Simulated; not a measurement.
# LiIrF6, r2SCAN: a self-consistent calculation at fixed positions

Program: an electronic-structure code (development build), plane waves with its own PAW datasets. The cell is strained, with displaced atoms. It was generated, and needn't be a real material.

## Input

Lengths are in Å, energies in eV and positions fractional. Keys for the starting density, mixing and convergence are left out.

```yaml
crystal:
  lattice:
    - [2.473861, 4.446377, 0.024138]
    - [-2.528767, 4.478077, -0.008635]
    - [-2.481055, 1.511288, 4.388315]
  atoms:
    - { symbol: Li, position: [0.500266, 0.00691, 0.503933] }
    - { symbol: Ir, position: [0.00527, 0.003415, 0.991519] }
    - { symbol: F, position: [0.231164, 0.130261, 0.75616] }
    - { symbol: F, position: [0.624074, 0.489191, 0.759511] }
    - { symbol: F, position: [0.879227, 0.884137, 0.762328] }
    - { symbol: F, position: [0.756323, 0.875563, 0.235143] }
    - { symbol: F, position: [0.364297, 0.525113, 0.232275] }
    - { symbol: F, position: [0.135212, 0.114379, 0.242303] }
kpoints:
  mp_grid: { grid: [4, 5, 4], shift: [0.0, 0.0, 0.5] }
magnetization:
  spin_polarized: false
scf:
  occupations: { method: fermi_dirac }
  lower_state_search: "off"
hamiltonian:
  pseudopotentials: { kind: paw }
  xc: r2scan
basis:
  ecutwfc: 500
```

## Result

- Free energy: -17011.0892 eV per cell, -2126.3861 eV per atom (its zero depends on the PAW datasets)
- Energy extrapolated to zero smearing: -17010.9263 eV per cell
- Valence electrons: 62
- k-points at the start of the run: 40
- Spin: not polarised

Electrons near each atom are the smooth valence density's integral over a sphere (radii in Å: Li 1.40, Ir 1.40, F 0.96). The spheres may overlap, only waves up to 11 Å⁻¹ are summed, and the values aren't ionic charges.

| Atom | Electrons |
|---|---|
| Li 1 | 3.43 |
| Ir 2 | 17.10 |
| F 3 | 6.81 |
| F 4 | 6.73 |
| F 5 | 6.77 |
| F 6 | 6.73 |
| F 7 | 6.76 |
| F 8 | 6.73 |

Long-wave Fourier components of the smooth valence density, as the integral over the cell of the density times exp(-iG·r), in electrons:

| h k l | d, Å | Re | Im |
|---|---|---|---|
| 0 0 1 | 4.402 | 13.0 | 0.71 |
| 1 1 0 | 4.222 | 11.9 | -0.85 |
| 0 1 1 | 4.151 | 12.2 | 0.62 |
| 1 0 0 | 4.140 | 11.1 | -1.02 |
| 1 1 1 | 3.703 | 18.3 | 1.09 |
| 0 1 0 | 3.671 | 18.6 | 0.10 |
| 1 0 -1 | 3.605 | 18.2 | -1.22 |
| 1 1 -1 | 2.649 | 6.38 | -0.98 |
| 1 0 1 | 2.645 | 5.53 | 0.70 |
| 0 1 2 | 2.626 | 5.77 | 0.61 |
| 1 2 1 | 2.571 | -4.52 | 0.21 |
| 2 1 0 | 2.543 | -5.33 | -0.70 |
| 1 -1 -1 | 2.501 | -1.93 | -1.04 |
| 1 1 2 | 2.276 | 4.91 | 0.89 |

This state isn't known to be the ground state.
